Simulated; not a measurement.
# Bi2O4BrDy, a composed functional: a self-consistent calculation at fixed positions

Program: an electronic-structure code (development build), plane waves with its own PAW datasets. The cell is a known structure type with other elements put in, at an estimated volume. It was generated, and needn't be a real material.

## Input

Lengths are in Å, energies in eV and positions fractional. Keys for the starting density, mixing and convergence are left out.

```yaml
crystal:
  lattice:
    - [3.92250738, 0.0, 0.0]
    - [0.0, 3.92250738, 0.0]
    - [0.0, 0.0, 9.29052357]
  atoms:
    - { symbol: Bi, position: [0.5, 0.5, 0.7285] }
    - { symbol: Bi, position: [0.5, 0.5, 0.2715] }
    - { symbol: O, position: [0.5, 0.0, 0.85] }
    - { symbol: O, position: [0.0, 0.5, 0.85] }
    - { symbol: O, position: [0.5, 0.0, 0.15] }
    - { symbol: O, position: [0.0, 0.5, 0.15] }
    - { symbol: Br, position: [0.0, 0.0, 0.5] }
    - { symbol: Dy, position: [0.0, 0.0, 0.0] }
kpoints:
  mp_grid: { grid: [5, 5, 2], shift: [0.5, 0.5, 0.5] }
magnetization:
  spin_polarized: false
scf:
  occupations: { method: gaussian, width: 0.043 }
  lower_state_search: "off"
hamiltonian:
  pseudopotentials: { kind: paw }
  xc: { exchange: { pbe: 0.87, rpw86: 0.13 }, correlation: lda }
basis:
  ecutwfc: 420
```

## Result

- Free energy: -40835.1234 eV per cell, -5104.3904 eV per atom (its zero depends on the PAW datasets)
- Energy extrapolated to zero smearing: -40835.1121 eV per cell
- Valence electrons: 81
- k-points at the start of the run: 6
- Spin: not polarised

Electrons near each atom are the smooth valence density's integral over a sphere (radii in Å: Bi 1.40, O 0.95, Br 1.40, Dy 1.40). The spheres may overlap, only waves up to 11 Å⁻¹ are summed, and the values aren't ionic charges.

| Atom | Electrons |
|---|---|
| Bi 1 | 12.69 |
| Bi 2 | 12.69 |
| O 3 | 5.70 |
| O 4 | 5.70 |
| O 5 | 5.70 |
| O 6 | 5.70 |
| Br 7 | 6.12 |
| Dy 8 | 17.85 |

Long-wave Fourier components of the smooth valence density, as its integral over the cell times exp(-iG·r), in electrons:

| h k l | d, Å | Re | Im |
|---|---|---|---|
| 0 0 1 | 9.290 | 22.4 | 0.00 |
| 0 0 2 | 4.645 | -6.94 | 0.00 |
| 0 1 0 | 3.922 | -0.54 | 0.00 |
| 1 0 0 | 3.922 | -0.54 | 0.00 |
| 0 1 1 | 3.614 | 13.0 | 0.00 |
| 0 1 -1 | 3.614 | 13.0 | 0.00 |
| 1 0 1 | 3.614 | 13.0 | 0.00 |
| 1 0 -1 | 3.614 | 13.0 | 0.00 |
| 0 0 3 | 3.097 | -1.39 | 0.00 |
| 0 1 2 | 2.997 | 30.7 | 0.00 |
| 0 1 -2 | 2.997 | 30.7 | 0.00 |
| 1 0 2 | 2.997 | 30.7 | 0.00 |
| 1 0 -2 | 2.997 | 30.7 | 0.00 |
| 1 1 0 | 2.774 | 11.5 | 0.00 |

A later search on this cell and these settings reached a state 9.1 meV per atom lower, so the state above isn't the ground state.
